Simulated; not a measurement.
# H8Na4, a composed functional: a self-consistent calculation at fixed positions

Program: an electronic-structure code (development build), plane waves with its own PAW datasets. The cell is a known structure type with other elements put in, at an estimated volume. It was generated, and needn't be a real material.

## Input

Lengths are in Å, energies in eV and positions fractional. Keys for the starting density, mixing and convergence are left out.

```yaml
crystal:
  lattice:
    - [5.991703, 0.0, 0.0]
    - [0.0, 3.676887, 0.0]
    - [0.0, 0.0, 6.932097]
  atoms:
    - { symbol: H, position: [0.043, 0.25, 0.174] }
    - { symbol: H, position: [0.457, 0.75, 0.674] }
    - { symbol: H, position: [0.543, 0.25, 0.326] }
    - { symbol: H, position: [0.957, 0.75, 0.826] }
    - { symbol: Na, position: [0.26029, 0.25, 0.88863] }
    - { symbol: Na, position: [0.23971, 0.75, 0.38863] }
    - { symbol: Na, position: [0.76029, 0.25, 0.61137] }
    - { symbol: Na, position: [0.73971, 0.75, 0.11137] }
    - { symbol: H, position: [0.646, 0.25, 0.9135] }
    - { symbol: H, position: [0.854, 0.75, 0.4135] }
    - { symbol: H, position: [0.146, 0.25, 0.5865] }
    - { symbol: H, position: [0.354, 0.75, 0.0865] }
kpoints:
  mp_grid: { grid: [3, 5, 3], shift: [0.0, 0.0, 0.5] }
magnetization:
  spin_polarized: false
scf:
  occupations: { method: fermi_dirac }
  lower_state_search: "off"
hamiltonian:
  pseudopotentials: { kind: paw }
  xc:
    exchange: { pbe: { weight: 1.0, kappa: 1.001, mu: 0.1147 } }
    correlation: lyp
basis:
  ecutwfc: 420
```

## Result

- Free energy: -6013.4328 eV per cell, -501.1194 eV per atom (its zero depends on the PAW datasets)
- Energy extrapolated to zero smearing: -6013.3399 eV per cell
- Valence electrons: 44
- k-points at the start of the run: 12
- Spin: not polarised

Electrons near each atom are the smooth valence density's integral over a sphere (radii in Å: H 0.66, Na 1.40). The spheres may overlap, only waves up to 11 Å⁻¹ are summed, and the values aren't ionic charges.

| Atom | Electrons |
|---|---|
| H 1 | 0.51 |
| H 2 | 0.51 |
| H 3 | 0.51 |
| H 4 | 0.51 |
| Na 5 | 8.28 |
| Na 6 | 8.28 |
| Na 7 | 8.28 |
| Na 8 | 8.28 |
| H 9 | 0.53 |
| H 10 | 0.53 |
| H 11 | 0.53 |
| H 12 | 0.53 |

Long-wave Fourier components of the smooth valence density, as its integral over the cell times exp(-iG·r), in electrons:

| h k l | d, Å | Re | Im |
|---|---|---|---|
| 1 0 1 | 4.533 | -1.81 | 0.00 |
| 1 0 -1 | 4.533 | -1.81 | 0.00 |
| 0 0 2 | 3.466 | 4.46 | 0.00 |
| 0 1 1 | 3.248 | 16.6 | 0.00 |
| 0 1 -1 | 3.248 | -16.6 | 0.00 |
| 1 0 2 | 3.000 | 23.5 | 0.00 |
| 1 0 -2 | 3.000 | -23.5 | 0.00 |
| 2 0 0 | 2.996 | -24.8 | 0.00 |
| 1 1 1 | 2.856 | -18.4 | 0.00 |
| 1 1 -1 | 2.856 | -18.4 | 0.00 |
| 1 -1 1 | 2.856 | 18.4 | 0.00 |
| 1 -1 -1 | 2.856 | 18.4 | 0.00 |
| 2 0 1 | 2.750 | -1.98 | 0.00 |
| 2 0 -1 | 2.750 | 1.98 | 0.00 |

This state isn't known to be the ground state.
